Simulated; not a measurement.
# BiI, PBE: a self-consistent calculation at fixed positions

Program: an electronic-structure code (development build), plane waves with its own PAW datasets. The cell is a known structure type with other elements put in, then strained and with its atoms displaced. It was generated, and needn't be a real material.

## Input

Lengths are in Å, energies in eV and positions fractional. Keys for the starting density, mixing and convergence are left out.

```yaml
crystal:
  lattice:
    - [-0.012776, 3.495706, 3.513251]
    - [3.413545, -0.014476, 3.514952]
    - [3.333383, 3.417246, 0.065685]
  atoms:
    - { symbol: Bi, position: [0.019357, 0.9597, 0.995854] }
    - { symbol: I, position: [0.473025, 0.460017, 0.497909] }
kpoints:
  mp_grid: { grid: [5, 5, 5], shift: [0.0, 0.5, 0.0] }
magnetization:
  spin_polarized: false
scf:
  occupations: { method: gaussian, width: 0.0241 }
  lower_state_search: "off"
hamiltonian:
  pseudopotentials: { kind: paw }
  xc: pbe
basis:
  ecutwfc: 420
```

## Result

- Free energy: -19908.7995 eV per cell, -9954.3998 eV per atom (its zero depends on the PAW datasets)
- Energy extrapolated to zero smearing: -19908.7992 eV per cell
- Valence electrons: 32
- k-points at the start of the run: 63
- Spin: not polarised

Electrons near each atom are the smooth valence density's integral over a sphere (radii in Å: Bi 1.40, I 1.40). The spheres may overlap, only waves up to 11 Å⁻¹ are summed, and the values aren't ionic charges.

| Atom | Electrons |
|---|---|
| Bi 1 | 12.65 |
| I 2 | 14.96 |

Long-wave Fourier components of the smooth valence density, as the integral over the cell of the density times exp(-iG·r), in electrons:

| h k l | d, Å | Re | Im |
|---|---|---|---|
| 0 1 0 | 4.011 | -2.20 | -0.54 |
| 1 0 0 | 4.006 | -2.16 | -3.29 |
| 1 1 1 | 3.986 | -1.25 | -3.58 |
| 0 0 1 | 3.886 | -2.27 | 0.10 |
| 1 1 0 | 3.480 | 19.3 | 5.80 |
| 1 0 1 | 3.462 | 20.0 | 1.19 |
| 0 1 1 | 3.378 | 19.2 | 5.32 |
| 2 1 1 | 2.478 | 13.1 | 4.96 |
| 1 -1 0 | 2.452 | 13.9 | -2.92 |
| 1 2 1 | 2.449 | 12.0 | 7.66 |
| 0 1 -1 | 2.432 | 13.9 | 3.29 |
| 1 0 -1 | 2.400 | 13.8 | 0.38 |
| 1 1 2 | 2.385 | 13.0 | 4.53 |
| 2 2 1 | 2.109 | 0.11 | -3.85 |

This state isn't known to be the ground state.
